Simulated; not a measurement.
# O8P2Ag4, r2SCAN: a self-consistent calculation at fixed positions

Program: an electronic-structure code (development build), plane waves with its own PAW datasets. The cell is disordered. It was generated, and needn't be a real material.

## Input

Lengths are in Å, energies in eV and positions fractional. Keys for the starting density, mixing and convergence are left out.

```yaml
crystal:
  lattice:
    - [5.944505, 0.228188, -0.221764]
    - [-0.649646, 5.663231, -0.604158]
    - [0.215047, 0.409595, 5.904391]
  atoms:
    - { symbol: O, position: [0.993457, 0.104056, 0.272149] }
    - { symbol: O, position: [0.100424, 0.223173, 0.562405] }
    - { symbol: O, position: [0.686472, 0.025951, 0.165525] }
    - { symbol: O, position: [0.73244, 0.67088, 0.616624] }
    - { symbol: O, position: [0.490865, 0.792801, 0.313591] }
    - { symbol: O, position: [0.804321, 0.24491, 0.732957] }
    - { symbol: O, position: [0.777953, 0.980455, 0.493083] }
    - { symbol: O, position: [0.315974, 0.078216, 0.333285] }
    - { symbol: P, position: [0.607258, 0.396602, 0.112415] }
    - { symbol: P, position: [0.438522, 0.414469, 0.582092] }
    - { symbol: Ag, position: [0.091097, 0.657224, 0.398469] }
    - { symbol: Ag, position: [0.980481, 0.836939, 0.929163] }
    - { symbol: Ag, position: [0.158549, 0.353046, 0.966617] }
    - { symbol: Ag, position: [0.475014, 0.953945, 0.797729] }
kpoints:
  mp_grid: { grid: [3, 3, 3], shift: [0.5, 0.5, 0.5] }
magnetization:
  spin_polarized: false
scf:
  occupations: { method: fermi_dirac }
  lower_state_search: "off"
hamiltonian:
  pseudopotentials: { kind: paw }
  xc: r2scan
basis:
  ecutwfc: 500
```

## Result

- Free energy: -36445.9987 eV per cell, -2603.2856 eV per atom (its zero depends on the PAW datasets)
- Energy extrapolated to zero smearing: -36445.8515 eV per cell
- Valence electrons: 134
- k-points at the start of the run: 14
- Spin: not polarised

Electrons near each atom are the smooth valence density's integral over a sphere (radii in Å: O 0.95, P 1.39, Ag 1.40). The spheres may overlap, only waves up to 11 Å⁻¹ are summed, and the values aren't ionic charges.

| Atom | Electrons |
|---|---|
| O 1 | 5.29 |
| O 2 | 5.32 |
| O 3 | 5.33 |
| O 4 | 5.37 |
| O 5 | 5.27 |
| O 6 | 5.29 |
| O 7 | 5.21 |
| O 8 | 5.27 |
| P 9 | 3.77 |
| P 10 | 3.87 |
| Ag 11 | 17.76 |
| Ag 12 | 17.80 |
| Ag 13 | 17.85 |
| Ag 14 | 17.78 |

Long-wave Fourier components of the smooth valence density, as its integral over the cell times exp(-iG·r), in electrons:

| h k l | d, Å | Re | Im |
|---|---|---|---|
| 1 0 0 | 5.938 | 19.4 | -10.1 |
| 0 0 1 | 5.918 | 4.50 | 7.22 |
| 0 1 0 | 5.713 | 19.4 | 8.72 |
| 1 -1 0 | 4.272 | -5.93 | 10.7 |
| 0 1 -1 | 4.197 | 2.08 | -14.4 |
| 1 0 -1 | 4.194 | 10.5 | 3.08 |
| 1 0 1 | 4.189 | -1.72 | -11.9 |
| 0 1 1 | 4.029 | 7.37 | -2.73 |
| 1 1 0 | 3.978 | -21.4 | 15.1 |
| 1 -1 1 | 3.514 | 9.18 | 1.86 |
| 1 -1 -1 | 3.416 | 7.79 | 3.25 |
| 1 1 -1 | 3.347 | -12.9 | 15.9 |
| 1 1 1 | 3.257 | 0.87 | -4.91 |
| 2 0 0 | 2.969 | 17.9 | -16.2 |

This state isn't known to be the ground state.
